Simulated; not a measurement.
# P8Pa6, PBE: a self-consistent calculation at fixed positions

Program: an electronic-structure code (development build), plane waves with its own PAW datasets. The cell matches entry 1539336 of the Crystallography Open Database, at 1.024 times its volume per atom.

## Input

Lengths are in Å, energies in eV and positions fractional. Keys for the starting density, mixing and convergence are left out.

```yaml
crystal:
  lattice:
    - [-4.153416, 4.153416, 4.153416]
    - [4.153416, -4.153416, 4.153416]
    - [4.153416, 4.153416, -4.153416]
  atoms:
    - { symbol: P, position: [0.166, 0.166, 0.166] }
    - { symbol: P, position: [0.834, 0.5, 0.0] }
    - { symbol: P, position: [0.5, 0.0, 0.334] }
    - { symbol: P, position: [0.0, 0.834, 0.5] }
    - { symbol: P, position: [0.334, 0.5, 0.0] }
    - { symbol: P, position: [0.666, 0.666, 0.666] }
    - { symbol: P, position: [0.0, 0.334, 0.5] }
    - { symbol: P, position: [0.5, 0.0, 0.834] }
    - { symbol: Pa, position: [0.25, 0.625, 0.375] }
    - { symbol: Pa, position: [0.375, 0.25, 0.625] }
    - { symbol: Pa, position: [0.75, 0.875, 0.125] }
    - { symbol: Pa, position: [0.125, 0.75, 0.875] }
    - { symbol: Pa, position: [0.625, 0.375, 0.25] }
    - { symbol: Pa, position: [0.875, 0.125, 0.75] }
kpoints:
  mp_grid: { grid: [3, 3, 3], shift: [0.5, 0.5, 0.5] }
magnetization:
  spin_polarized: false
scf:
  occupations: { method: fermi_dirac }
  lower_state_search: "off"
hamiltonian:
  pseudopotentials: { kind: paw }
  xc: pbe
basis:
  ecutwfc: 420
```

## Result

- Free energy: -87950.4166 eV per cell, -6282.1726 eV per atom (its zero depends on the PAW datasets)
- Energy extrapolated to zero smearing: -87950.1051 eV per cell
- Valence electrons: 118
- k-points at the start of the run: 4
- Spin: not polarised

Electrons near each atom are the smooth valence density's integral over a sphere (radii in Å: P 1.39, Pa 1.40). The spheres may overlap, only waves up to 11 Å⁻¹ are summed, and the values aren't ionic charges.

| Atom | Electrons |
|---|---|
| P 1 | 4.74 |
| P 2 | 4.74 |
| P 3 | 4.74 |
| P 4 | 4.74 |
| P 5 | 4.74 |
| P 6 | 4.74 |
| P 7 | 4.74 |
| P 8 | 4.74 |
| Pa 9 | 9.73 |
| Pa 10 | 9.73 |
| Pa 11 | 9.73 |
| Pa 12 | 9.73 |
| Pa 13 | 9.73 |
| Pa 14 | 9.73 |

Long-wave Fourier components of the smooth valence density, as the integral over the cell of the density times exp(-iG·r), in electrons:

| h k l | d, Å | Re | Im |
|---|---|---|---|
| 0 1 1 | 3.391 | 4.55 | 12.1 |
| 0 1 -2 | 3.391 | 4.55 | 12.1 |
| 1 0 1 | 3.391 | 4.55 | 12.1 |
| 1 0 -2 | 3.391 | -4.55 | -12.1 |
| 1 -2 0 | 3.391 | 4.55 | 12.1 |
| 1 -2 1 | 3.391 | -4.55 | -12.1 |
| 2 -1 0 | 3.391 | -4.55 | 12.1 |
| 2 -1 -1 | 3.391 | -4.55 | 12.1 |
| 0 2 -1 | 3.391 | -4.55 | 12.1 |
| 1 1 0 | 3.391 | 4.55 | 12.1 |
| 1 1 -2 | 3.391 | -4.55 | -12.1 |
| 2 0 -1 | 3.391 | 4.55 | -12.1 |
| 0 0 2 | 2.937 | -5.37 | 0.00 |
| 0 2 0 | 2.937 | -5.37 | 0.00 |

This state isn't known to be the ground state.
